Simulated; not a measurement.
# CdBa2, PBEsol: a self-consistent calculation at fixed positions

Program: an electronic-structure code (development build), plane waves with its own PAW datasets. The cell is strained, with displaced atoms. It was generated, and needn't be a real material.

## Input

Lengths are in Å, energies in eV and positions fractional. Keys for the starting density, mixing and convergence are left out.

```yaml
crystal:
  lattice:
    - [0.059327, 4.515268, 0.018496]
    - [4.429316, 0.059327, -0.013118]
    - [2.267659, 2.254392, -7.570001]
  atoms:
    - { symbol: Cd, position: [0.988552, 0.011102, 0.018993] }
    - { symbol: Ba, position: [0.398275, 0.383898, 0.258482] }
    - { symbol: Ba, position: [0.649713, 0.680645, 0.715486] }
kpoints:
  mp_grid: { grid: [4, 4, 3], shift: [0.5, 0.5, 0.0] }
magnetization:
  spin_polarized: false
scf:
  occupations: { method: fermi_dirac }
  lower_state_search: "off"
hamiltonian:
  pseudopotentials: { kind: paw }
  xc: pbesol
basis:
  ecutwfc: 420
```

## Result

- Free energy: -19909.8162 eV per cell, -6636.6054 eV per atom (its zero depends on the PAW datasets)
- Energy extrapolated to zero smearing: -19909.7684 eV per cell
- Valence electrons: 40
- k-points at the start of the run: 24
- Spin: not polarised

Electrons near each atom are the smooth valence density's integral over a sphere (radii in Å: Cd 1.40, Ba 1.40). The spheres may overlap, only waves up to 11 Å⁻¹ are summed, and the values aren't ionic charges.

| Atom | Electrons |
|---|---|
| Cd 1 | 18.66 |
| Ba 2 | 7.33 |
| Ba 3 | 7.31 |

Long-wave Fourier components of the smooth valence density, as its integral over the cell times exp(-iG·r), in electrons:

| h k l | d, Å | Re | Im |
|---|---|---|---|
| 0 0 1 | 7.572 | 16.4 | -2.42 |
| 1 0 0 | 4.336 | 8.54 | 2.34 |
| 1 0 1 | 4.316 | 9.54 | -0.29 |
| 0 1 1 | 4.257 | 8.17 | -2.09 |
| 0 1 0 | 4.243 | 9.78 | 0.17 |
| 0 0 2 | 3.786 | 5.82 | -5.13 |
| 1 0 -1 | 3.379 | 20.5 | 1.25 |
| 1 0 2 | 3.351 | 21.2 | -2.29 |
| 0 1 2 | 3.339 | 20.0 | -4.61 |
| 0 1 -1 | 3.319 | 21.0 | -1.25 |
| 1 1 1 | 3.204 | 21.2 | -3.68 |
| 1 -1 0 | 3.120 | 20.8 | 2.33 |
| 1 1 0 | 2.952 | 12.2 | 0.41 |
| 1 1 2 | 2.949 | 12.0 | -2.94 |

This state isn't known to be the ground state.
